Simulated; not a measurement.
# CmO2, PBE +U with spin-orbit coupling: a self-consistent calculation at fixed positions

Program: an electronic-structure code (development build), plane waves with its own PAW datasets. The cell is a known structure type with other elements put in, at an estimated volume. It was generated, and needn't be a real material.

## Input

Lengths are in Å, energies in eV and positions fractional. Keys for the starting density, mixing and convergence are left out.

```yaml
crystal:
  lattice:
    - [0.0, 2.73289424, 2.73289424]
    - [2.73289424, 0.0, 2.73289424]
    - [2.73289424, 2.73289424, 0.0]
  atoms:
    - { symbol: Cm, position: [0.0, 0.0, 0.0] }
    - { symbol: O, position: [0.25, 0.25, 0.25] }
    - { symbol: O, position: [0.75, 0.75, 0.75] }
kpoints:
  mp_grid: { grid: [6, 6, 6], shift: [0.0, 0.0, 0.0] }
magnetization:
  noncollinear: true
  spin_orbit: true
scf:
  occupations: { method: fermi_dirac }
hamiltonian:
  pseudopotentials: { kind: paw_fr }
  xc: pbe
  hubbard:
    projectors: all-electron-ortho-atomic
    sites: [{ species: Cm, l: f, u_eff: 3.36 }]
basis:
  ecutwfc: 420
```

## Result

- Free energy: -17442.2396 eV per cell, -5814.0799 eV per atom (its zero depends on the PAW datasets)
- Energy extrapolated to zero smearing: -17442.2395 eV per cell
- Valence electrons: 30
- k-points at the start of the run: 16
- Spin: spinor wavefunctions, with every site's spin moment under 0.01 μB

Electrons near each atom are the smooth valence density's integral over a sphere (radii in Å: Cm 1.40, O 0.95). The spheres may overlap, only waves up to 11 Å⁻¹ are summed, and the values aren't ionic charges.

| Atom | Electrons |
|---|---|
| Cm 1 | 15.27 |
| O 2 | 5.68 |
| O 3 | 5.68 |

Eigenvalues of the Hubbard occupation matrices (spin and orbital together):

- Cm 1 5f: 0.06 0.06 0.07 0.07 0.07 0.07 0.18 0.18 1.00 1.00 1.00 1.00 1.00 1.00

Long-wave Fourier components of the smooth valence density, as its integral over the cell times exp(-iG·r), in electrons:

| h k l | d, Å | Re | Im |
|---|---|---|---|
| 0 1 0 | 3.156 | 9.95 | 0.00 |
| 1 0 0 | 3.156 | 9.95 | 0.00 |
| 1 1 1 | 3.156 | 9.95 | 0.00 |
| 0 0 1 | 3.156 | 9.95 | 0.00 |
| 1 -1 0 | 1.932 | 10.8 | 0.00 |
| 1 2 1 | 1.932 | 10.8 | 0.00 |
| 2 1 1 | 1.932 | 10.8 | 0.00 |
| 0 1 -1 | 1.932 | 10.8 | 0.00 |
| 1 0 -1 | 1.932 | 10.8 | 0.00 |
| 1 1 2 | 1.932 | 10.8 | 0.00 |
| 0 2 1 | 1.648 | 3.49 | 0.00 |
| 1 -1 1 | 1.648 | 3.49 | 0.00 |
| 1 -1 -1 | 1.648 | 3.49 | 0.00 |
| 2 0 1 | 1.648 | 3.49 | 0.00 |

A later search on this cell and these settings reached a lower state, so the state above isn't the ground state. An open f shell has many self-consistent states, and a run often ends in a higher one.
